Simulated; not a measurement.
# Cs4P6, PBE: a self-consistent calculation at fixed positions

Program: an electronic-structure code (development build), plane waves with its own PAW datasets. The cell is a known structure type with other elements put in, at an estimated volume. It was generated, and needn't be a real material.

## Input

Lengths are in Å, energies in eV and positions fractional. Keys for the starting density, mixing and convergence are left out.

```yaml
crystal:
  lattice:
    - [-4.84817, 0.0, 4.530859]
    - [4.84817, 0.0, 4.530859]
    - [0.0, 7.356486, 4.530859]
  atoms:
    - { symbol: Cs, position: [0.718, 0.282, 0.0] }
    - { symbol: Cs, position: [0.282, 0.718, 0.0] }
    - { symbol: Cs, position: [0.75, 0.25, 0.5] }
    - { symbol: Cs, position: [0.25, 0.75, 0.5] }
    - { symbol: P, position: [0.1333, 0.1333, 0.147] }
    - { symbol: P, position: [0.2803, 0.2803, 0.853] }
    - { symbol: P, position: [0.8667, 0.8667, 0.853] }
    - { symbol: P, position: [0.7197, 0.7197, 0.147] }
    - { symbol: P, position: [0.8519, 0.8519, 0.2962] }
    - { symbol: P, position: [0.1481, 0.1481, 0.7038] }
kpoints:
  mp_grid: { grid: [3, 3, 3], shift: [0.0, 0.0, 0.0] }
magnetization:
  spin_polarized: false
scf:
  occupations: { method: fermi_dirac }
  lower_state_search: "off"
hamiltonian:
  pseudopotentials: { kind: paw }
  xc: pbe
basis:
  ecutwfc: 420
```

## Result

- Free energy: -27221.7665 eV per cell, -2722.1767 eV per atom (its zero depends on the PAW datasets)
- Energy extrapolated to zero smearing: -27221.7650 eV per cell
- Valence electrons: 66
- k-points at the start of the run: 8
- Spin: not polarised

Electrons near each atom are the smooth valence density's integral over a sphere (radii in Å: Cs 1.40, P 1.39). The spheres may overlap, only waves up to 11 Å⁻¹ are summed, and the values aren't ionic charges.

| Atom | Electrons |
|---|---|
| Cs 1 | 6.72 |
| Cs 2 | 6.72 |
| Cs 3 | 6.70 |
| Cs 4 | 6.70 |
| P 5 | 4.71 |
| P 6 | 4.71 |
| P 7 | 4.71 |
| P 8 | 4.71 |
| P 9 | 4.69 |
| P 10 | 4.69 |

Long-wave Fourier components of the smooth valence density, as its integral over the cell times exp(-iG·r), in electrons:

| h k l | d, Å | Re | Im |
|---|---|---|---|
| 0 0 1 | 7.356 | 7.98 | 0.00 |
| 0 1 0 | 6.037 | 5.88 | 0.00 |
| 0 1 1 | 6.037 | 5.88 | 0.00 |
| 1 0 0 | 6.037 | 5.88 | 0.00 |
| 1 0 1 | 6.037 | 5.88 | 0.00 |
| 1 -1 0 | 4.848 | -1.28 | 0.00 |
| 1 1 1 | 4.531 | -4.82 | 0.00 |
| 1 -1 1 | 4.048 | 5.87 | 0.00 |
| 1 -1 -1 | 4.048 | 5.87 | 0.00 |
| 0 1 2 | 3.941 | -6.64 | 0.00 |
| 0 1 -1 | 3.941 | -6.64 | 0.00 |
| 1 0 2 | 3.941 | -6.64 | 0.00 |
| 1 0 -1 | 3.941 | -6.64 | 0.00 |
| 1 1 0 | 3.858 | 10.5 | 0.00 |

This state isn't known to be the ground state.
